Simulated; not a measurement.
# Ni4Na4O8, r2SCAN: a self-consistent calculation at fixed positions

Program: an electronic-structure code (development build), plane waves with its own PAW datasets. The cell is a known structure type with other elements put in, at an estimated volume. It was generated, and needn't be a real material.

## Input

Lengths are in Å, energies in eV and positions fractional. Keys for the starting density, mixing and convergence are left out.

```yaml
crystal:
  lattice:
    - [-0.063344, 5.985601, 3.005716]
    - [4.473542, 0.0, 3.005716]
    - [4.600229, 0.0, -3.005716]
  atoms:
    - { symbol: Ni, position: [0.624, 0.688, 0.062] }
    - { symbol: Ni, position: [0.376, 0.312, 0.938] }
    - { symbol: Na, position: [0.124, 0.438, 0.312] }
    - { symbol: Na, position: [0.876, 0.562, 0.688] }
    - { symbol: Ni, position: [0.092, 0.954, 0.796] }
    - { symbol: Ni, position: [0.908, 0.046, 0.204] }
    - { symbol: O, position: [0.624, 0.938, 0.272] }
    - { symbol: O, position: [0.624, 0.438, 0.852] }
    - { symbol: O, position: [0.376, 0.062, 0.728] }
    - { symbol: O, position: [0.376, 0.562, 0.148] }
    - { symbol: Na, position: [0.624, 0.188, 0.562] }
    - { symbol: Na, position: [0.376, 0.812, 0.438] }
    - { symbol: O, position: [0.125, 0.1685, 0.0435] }
    - { symbol: O, position: [0.125, 0.7065, 0.5815] }
    - { symbol: O, position: [0.875, 0.8315, 0.9565] }
    - { symbol: O, position: [0.875, 0.2935, 0.4185] }
kpoints:
  mp_grid: { grid: [3, 4, 4], shift: [0.0, 0.0, 0.0] }
magnetization:
  spin_polarized: false
scf:
  occupations: { method: fermi_dirac, width: 0.0581 }
  lower_state_search: "off"
hamiltonian:
  pseudopotentials: { kind: paw }
  xc: r2scan
basis:
  ecutwfc: 500
```

## Result

- Free energy: -33880.8570 eV per cell, -2117.5536 eV per atom (its zero depends on the PAW datasets)
- Energy extrapolated to zero smearing: -33880.7830 eV per cell
- Valence electrons: 156
- k-points at the start of the run: 26
- Spin: not polarised

Electrons near each atom are the smooth valence density's integral over a sphere (radii in Å: Ni 1.38, Na 1.40, O 0.95). The spheres may overlap, only waves up to 11 Å⁻¹ are summed, and the values aren't ionic charges.

| Atom | Electrons |
|---|---|
| Ni 1 | 17.61 |
| Ni 2 | 17.61 |
| Na 3 | 8.83 |
| Na 4 | 8.83 |
| Ni 5 | 17.60 |
| Ni 6 | 17.60 |
| O 7 | 5.59 |
| O 8 | 5.59 |
| O 9 | 5.59 |
| O 10 | 5.59 |
| Na 11 | 8.82 |
| Na 12 | 8.82 |
| O 13 | 5.64 |
| O 14 | 5.64 |
| O 15 | 5.64 |
| O 16 | 5.64 |

Long-wave Fourier components of the smooth valence density, as its integral over the cell times exp(-iG·r), in electrons:

| h k l | d, Å | Re | Im |
|---|---|---|---|
| 1 0 0 | 5.986 | 4.09 | 0.00 |
| 1 0 -1 | 4.661 | -23.6 | 0.00 |
| 0 0 1 | 4.661 | 23.6 | 0.00 |
| 0 1 0 | 4.585 | 12.0 | 0.00 |
| 1 1 0 | 4.585 | 12.0 | 0.00 |
| 1 -1 -1 | 3.615 | 4.70 | 0.00 |
| 1 1 1 | 3.615 | -4.70 | 0.00 |
| 1 0 1 | 3.133 | 3.18 | 0.00 |
| 2 0 -1 | 3.133 | -3.18 | 0.00 |
| 1 -1 0 | 3.110 | 25.7 | 0.00 |
| 2 1 0 | 3.110 | 25.7 | 0.00 |
| 2 0 0 | 2.993 | 11.8 | 0.00 |
| 2 1 -1 | 2.686 | 3.48 | 0.00 |
| 0 1 -1 | 2.686 | -3.48 | 0.00 |

This state isn't known to be the ground state.
